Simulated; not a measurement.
# CrF6K3, r2SCAN +U: a self-consistent calculation at fixed positions

Program: an electronic-structure code (development build), plane waves with its own PAW datasets. The cell is a slab in vacuum. It was generated, and needn't be a real material.

## Input

Lengths are in Å, energies in eV and positions fractional. Keys for the starting density, mixing and convergence are left out.

```yaml
crystal:
  lattice:
    - [6.216123, 0.0, 0.0]
    - [3.040739, -5.078169, 0.0]
    - [0.0, 0.0, 21.16756812]
  atoms:
    - { symbol: Cr, position: [0.247731, 0.330391, 0.5984423], spin: 3.0 }
    - { symbol: F, position: [0.247365, 0.828758, 0.40994326], spin: 0.0 }
    - { symbol: F, position: [0.781104, 0.277396, 0.4015577], spin: 0.0 }
    - { symbol: F, position: [0.95812, 0.455954, 0.53306884], spin: 0.0 }
    - { symbol: F, position: [0.46625, 0.95616, 0.53570747], spin: 0.0 }
    - { symbol: F, position: [0.435814, 0.437201, 0.54044789], spin: 0.0 }
    - { symbol: F, position: [0.757754, 0.884352, 0.40648482], spin: 0.0 }
    - { symbol: K, position: [0.280598, 0.277443, 0.40968603], spin: 0.0 }
    - { symbol: K, position: [0.974553, 0.949119, 0.54372959], spin: 0.0 }
    - { symbol: K, position: [0.599452, 0.61558, 0.47139527], spin: 0.0 }
kpoints:
  mp_grid: { grid: [4, 4, 1], shift: [0.0, 0.5, 0.0] }
magnetization:
  spin_polarized: true
scf:
  occupations: { method: fermi_dirac }
hamiltonian:
  pseudopotentials: { kind: paw }
  xc: r2scan
  hubbard:
    projectors: all-electron-ortho-atomic
    sites: [{ species: Cr, l: d, u: 4.28, j: 0.78 }]
efield:
  axis: 3
  dipole_correction: true
basis:
  ecutwfc: 500
```

## Result

- Free energy: -12868.9670 eV per cell, -1286.8967 eV per atom (its zero depends on the PAW datasets)
- Energy extrapolated to zero smearing: -12868.9062 eV per cell
- Valence electrons: 83
- k-points at the start of the run: 8
- Spin: collinear
- Total spin moment of the cell: about 3.0 μB

Electrons near each atom are the smooth valence density's integral over a sphere (radii in Å: Cr 1.40, F 0.96, K 1.40). The spheres may overlap, only waves up to 11 Å⁻¹ are summed, and the values aren't ionic charges. The spin moments are the program's own, from other spheres that don't overlap.

| Atom | Electrons | Spin moment, μB |
|---|---|---|
| Cr 1 | 12.76 | 3.13 |
| F 2 | 6.57 | -0.34 |
| F 3 | 6.50 | -0.52 |
| F 4 | 6.70 | -0.01 |
| F 5 | 6.69 | 0.00 |
| F 6 | 6.71 | -0.02 |
| F 7 | 6.49 | -0.51 |
| K 8 | 7.79 | 0.00 |
| K 9 | 7.78 | 0.01 |
| K 10 | 8.11 | -0.02 |

Eigenvalues of the Hubbard occupation matrices (spin up; spin down):

- Cr 1 3d: 0.15 0.97 0.98 0.99 0.99; 0.02 0.02 0.03 0.05 0.10

Long-wave Fourier components of the smooth valence density, as its integral over the cell times exp(-iG·r), in electrons:

| h k l | d, Å | Re | Im |
|---|---|---|---|
| 0 0 1 | 21.168 | -73.8 | -3.03 |
| 0 0 2 | 10.584 | 49.6 | 3.82 |
| 0 0 3 | 7.056 | -19.4 | -0.94 |
| 1 0 0 | 5.333 | -4.64 | -9.26 |
| 0 0 4 | 5.292 | -6.99 | -5.51 |
| 1 1 0 | 5.271 | -8.19 | 2.21 |
| 1 0 1 | 5.171 | 12.6 | 8.25 |
| 1 0 -1 | 5.171 | -3.29 | 6.22 |
| 1 1 1 | 5.114 | 2.81 | -7.70 |
| 1 1 -1 | 5.114 | 10.6 | 6.05 |
| 0 1 0 | 5.078 | -4.64 | -8.82 |
| 0 1 1 | 4.938 | 9.26 | 1.26 |
| 0 1 -1 | 4.938 | -0.34 | 11.5 |
| 1 0 2 | 4.763 | -17.5 | -4.00 |

This state isn't known to be the ground state.
